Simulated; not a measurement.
# SmZn, r2SCAN: a self-consistent calculation at fixed positions

Program: an electronic-structure code (development build), plane waves with its own PAW datasets. The cell is a known structure type with other elements put in, at an estimated volume. It was generated, and needn't be a real material.

## Input

Lengths are in Å, energies in eV and positions fractional. Keys for the starting density, mixing and convergence are left out.

```yaml
crystal:
  lattice:
    - [3.650735, 0.0, 0.0]
    - [0.0, 3.650735, 0.0]
    - [0.0, 0.0, 3.650735]
  atoms:
    - { symbol: Sm, position: [0.0, 0.0, 0.0] }
    - { symbol: Zn, position: [0.5, 0.5, 0.5] }
kpoints:
  mp_grid: { grid: [5, 5, 5], shift: [0.5, 0.5, 0.5] }
magnetization:
  spin_polarized: false
scf:
  occupations: { method: methfessel_paxton, width: 0.0432 }
hamiltonian:
  pseudopotentials: { kind: paw }
  xc: r2scan
basis:
  ecutwfc: 500
```

## Result

- Free energy: -11579.3814 eV per cell, -5789.6907 eV per atom (its zero depends on the PAW datasets)
- Energy extrapolated to zero smearing: -11579.3813 eV per cell
- Valence electrons: 28
- k-points at the start of the run: 63 (the crystal's symmetry wasn't imposed)
- Spin: not polarised

Electrons near each atom are the smooth valence density's integral over a sphere (radii in Å: Sm 1.40, Zn 1.40). The spheres may overlap, only waves up to 11 Å⁻¹ are summed, and the values aren't ionic charges.

| Atom | Electrons |
|---|---|
| Sm 1 | 13.80 |
| Zn 2 | 11.17 |

Long-wave Fourier components of the smooth valence density, as its integral over the cell times exp(-iG·r), in electrons:

| h k l | d, Å | Re | Im |
|---|---|---|---|
| 0 0 1 | 3.651 | 0.86 | 0.00 |
| 0 1 0 | 3.651 | 0.86 | 0.00 |
| 1 0 0 | 3.651 | 0.86 | 0.00 |
| 0 1 1 | 2.582 | 15.1 | 0.00 |
| 0 1 -1 | 2.582 | 15.1 | 0.00 |
| 1 0 1 | 2.582 | 15.1 | 0.00 |
| 1 0 -1 | 2.582 | 15.1 | 0.00 |
| 1 1 0 | 2.582 | 15.1 | 0.00 |
| 1 -1 0 | 2.582 | 15.1 | 0.00 |
| 1 1 1 | 2.108 | -0.88 | 0.00 |
| 1 1 -1 | 2.108 | -0.88 | 0.00 |
| 1 -1 1 | 2.108 | -0.86 | 0.00 |
| 1 -1 -1 | 2.108 | -0.88 | 0.00 |
| 0 0 2 | 1.825 | 10.2 | 0.00 |

This state isn't known to be the ground state.
